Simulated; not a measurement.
# H2YSb2Be2Na2, r2SCAN: a self-consistent calculation at fixed positions

Program: an electronic-structure code (development build), plane waves with its own PAW datasets. The cell is a stack of two films. It was generated, and needn't be a real material.

## Input

Lengths are in Å, energies in eV and positions fractional. Keys for the starting density, mixing and convergence are left out.

```yaml
crystal:
  lattice:
    - [3.954166, -0.168981, 0.006721]
    - [1.830741, 3.201848, -0.021607]
    - [0.023112, -0.099147, 13.508881]
  atoms:
    - { symbol: H, position: [0.384575, 0.448918, 0.126758] }
    - { symbol: H, position: [0.615087, 0.784031, 0.044499] }
    - { symbol: "Y", position: [0.974262, 0.990692, 0.096282] }
    - { symbol: Sb, position: [0.881747, 0.155948, 0.296159] }
    - { symbol: Sb, position: [0.50265, 0.010971, 0.680956] }
    - { symbol: Be, position: [0.86156, 0.273926, 0.690537] }
    - { symbol: Be, position: [0.597719, 0.959736, 0.300417] }
    - { symbol: Na, position: [0.196809, 0.608727, 0.880148] }
    - { symbol: Na, position: [0.175793, 0.657915, 0.494146] }
kpoints:
  mp_grid: { grid: [5, 6, 2], shift: [0.5, 0.5, 0.0] }
magnetization:
  spin_polarized: false
scf:
  occupations: { method: fermi_dirac, width: 0.0408 }
  lower_state_search: "off"
hamiltonian:
  pseudopotentials: { kind: paw }
  xc: r2scan
basis:
  ecutwfc: 500
```

## Result

- Free energy: -20048.3585 eV per cell, -2227.5954 eV per atom (its zero depends on the PAW datasets)
- Energy extrapolated to zero smearing: -20048.3484 eV per cell
- Valence electrons: 65
- k-points at the start of the run: 30
- Spin: not polarised

Electrons near each atom are the smooth valence density's integral over a sphere (radii in Å: H 0.66, Y 1.40, Sb 1.40, Be 1.31, Na 1.40). The spheres may overlap, only waves up to 11 Å⁻¹ are summed, and the values aren't ionic charges.

| Atom | Electrons |
|---|---|
| H 1 | 0.70 |
| H 2 | 0.67 |
| Y 3 | 8.96 |
| Sb 4 | 13.77 |
| Sb 5 | 13.48 |
| Be 6 | 2.30 |
| Be 7 | 3.78 |
| Na 8 | 8.22 |
| Na 9 | 8.19 |

Long-wave Fourier components of the smooth valence density, as its integral over the cell times exp(-iG·r), in electrons:

| h k l | d, Å | Re | Im |
|---|---|---|---|
| 0 0 1 | 13.508 | -3.64 | -2.06 |
| 0 0 2 | 6.754 | -9.51 | -4.26 |
| 0 0 3 | 4.503 | 8.02 | 0.99 |
| 1 0 0 | 3.516 | 7.39 | -3.78 |
| 1 0 1 | 3.411 | 15.1 | -16.2 |
| 1 0 -1 | 3.395 | -6.36 | 16.1 |
| 0 0 4 | 3.377 | -2.45 | -2.03 |
| 0 1 0 | 3.277 | 11.6 | 1.79 |
| 1 1 0 | 3.256 | 10.6 | 12.4 |
| 0 1 -1 | 3.195 | 7.05 | 4.38 |
| 0 1 1 | 3.174 | -10.2 | -2.43 |
| 1 1 -1 | 3.169 | 8.79 | 18.1 |
| 1 1 1 | 3.161 | -1.41 | -17.7 |
| 1 0 2 | 3.132 | 9.07 | -3.20 |

This state isn't known to be the ground state.
